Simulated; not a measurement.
# Br2Cl, PBE: a self-consistent calculation at fixed positions

Program: an electronic-structure code (development build), plane waves with its own PAW datasets. The system is an isolated atom, molecule or cluster in a periodic box.

## Input

Lengths are in Å, energies in eV and positions fractional. Keys for the starting density, mixing and convergence are left out.

```yaml
crystal:
  lattice:
    - [14.560507, 0.0, 0.0]
    - [0.0, 13.188921, 0.0]
    - [0.0, 0.0, 14.660753]
  atoms:
    - { symbol: Br, position: [0.498871979, 0.497041306, 0.499983791] }
    - { symbol: Cl, position: [0.398461238, 0.560100677, 0.604263343] }
    - { symbol: Br, position: [0.601538762, 0.439899323, 0.395736657] }
kpoints:
  mp_grid: { grid: [1, 1, 1], shift: [0.0, 0.0, 0.0] }
magnetization:
  spin_polarized: false
scf:
  occupations: { method: fermi_dirac }
  lower_state_search: "off"
hamiltonian:
  pseudopotentials: { kind: paw }
  xc: pbe
basis:
  ecutwfc: 420
```

## Result

- Free energy: -6645.0748 eV per cell, -2215.0249 eV per atom (its zero depends on the PAW datasets)
- Energy extrapolated to zero smearing: -6644.9622 eV per cell
- Valence electrons: 21
- k-points at the start of the run: 1
- Spin: not polarised

Electrons near each atom are the smooth valence density's integral over a sphere (radii in Å: Br 1.40, Cl 1.28). The spheres may overlap, only waves up to 11 Å⁻¹ are summed, and the values aren't ionic charges.

| Atom | Electrons |
|---|---|
| Br 1 | 6.12 |
| Cl 2 | 6.11 |
| Br 3 | 6.05 |

Long-wave Fourier components of the smooth valence density, as its integral over the cell times exp(-iG·r), in electrons:

| h k l | d, Å | Re | Im |
|---|---|---|---|
| 0 0 1 | 14.661 | -17.4 | 0.10 |
| 1 0 0 | 14.560 | -17.6 | -0.15 |
| 0 1 0 | 13.189 | -19.1 | -0.05 |
| 1 0 1 | 10.331 | 19.5 | 0.04 |
| 1 0 -1 | 10.331 | 9.97 | 0.24 |
| 0 1 1 | 9.805 | 13.0 | -0.07 |
| 0 1 -1 | 9.805 | 18.8 | 0.18 |
| 1 1 0 | 9.775 | 18.9 | 0.22 |
| 1 -1 0 | 9.775 | 13.2 | 0.12 |
| 1 1 1 | 8.133 | -17.7 | -0.05 |
| 1 1 -1 | 8.133 | -13.7 | -0.36 |
| 1 -1 1 | 8.133 | -17.8 | -0.03 |
| 1 -1 -1 | 8.133 | -4.79 | -0.18 |
| 0 0 2 | 7.330 | 9.05 | -0.27 |

This state isn't known to be the ground state.
